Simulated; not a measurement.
# Sn2Sb4ZnCd, r2SCAN: a self-consistent calculation at fixed positions

Program: an electronic-structure code (development build), plane waves with its own PAW datasets. The cell is a crystal's, with a point defect. It was generated, and needn't be a real material.

## Input

Lengths are in Å, energies in eV and positions fractional. Keys for the starting density, mixing and convergence are left out.

```yaml
crystal:
  lattice:
    - [-0.010732, 6.074188, -0.048468]
    - [6.35542, -0.010732, -0.167997]
    - [3.340341, 3.080196, -6.436258]
  atoms:
    - { symbol: Sn, position: [0.527484, 0.493557, 0.971659] }
    - { symbol: Sn, position: [0.25582, 0.787573, 0.501036] }
    - { symbol: Sb, position: [0.352455, 0.372572, 0.73195] }
    - { symbol: Sb, position: [0.616424, 0.071488, 0.271753] }
    - { symbol: Sb, position: [0.862175, 0.919543, 0.728514] }
    - { symbol: Sb, position: [0.114348, 0.588854, 0.243104] }
    - { symbol: Zn, position: [0.984403, 0.957255, 0.012924] }
    - { symbol: Cd, position: [0.749704, 0.240978, 0.489667] }
kpoints:
  mp_grid: { grid: [4, 3, 3], shift: [0.0, 0.5, 0.5] }
magnetization:
  spin_polarized: false
scf:
  occupations: { method: fermi_dirac }
  lower_state_search: "off"
hamiltonian:
  pseudopotentials: { kind: paw }
  xc: r2scan
basis:
  ecutwfc: 500
```

## Result

- Free energy: -49665.1979 eV per cell, -6208.1497 eV per atom (its zero depends on the PAW datasets)
- Energy extrapolated to zero smearing: -49665.1936 eV per cell
- Valence electrons: 120
- k-points at the start of the run: 19
- Spin: not polarised

Electrons near each atom are the smooth valence density's integral over a sphere (radii in Å: Sn 1.40, Sb 1.40, Zn 1.40, Cd 1.40). The spheres may overlap, only waves up to 11 Å⁻¹ are summed, and the values aren't ionic charges.

| Atom | Electrons |
|---|---|
| Sn 1 | 12.25 |
| Sn 2 | 12.56 |
| Sb 3 | 13.19 |
| Sb 4 | 13.45 |
| Sb 5 | 13.35 |
| Sb 6 | 13.23 |
| Zn 7 | 11.20 |
| Cd 8 | 19.12 |

Long-wave Fourier components of the smooth valence density, as its integral over the cell times exp(-iG·r), in electrons:

| h k l | d, Å | Re | Im |
|---|---|---|---|
| 0 0 1 | 6.321 | -11.7 | 0.04 |
| 0 1 1 | 5.798 | -4.14 | 8.54 |
| 0 1 0 | 5.557 | 5.24 | -5.62 |
| 1 0 1 | 5.509 | 2.73 | -7.11 |
| 1 0 0 | 5.441 | -0.52 | 8.60 |
| 1 -1 0 | 4.398 | -6.77 | 5.36 |
| 1 1 1 | 4.380 | -6.80 | 8.44 |
| 1 1 2 | 3.684 | 52.0 | -35.6 |
| 1 -1 -1 | 3.654 | 41.0 | -44.9 |
| 0 1 2 | 3.600 | 5.07 | -4.62 |
| 1 -1 1 | 3.568 | 40.3 | 37.4 |
| 1 1 0 | 3.522 | 35.0 | 39.2 |
| 1 0 2 | 3.488 | -5.09 | 0.79 |
| 1 0 -1 | 3.437 | 0.51 | -2.53 |

This state isn't known to be the ground state.
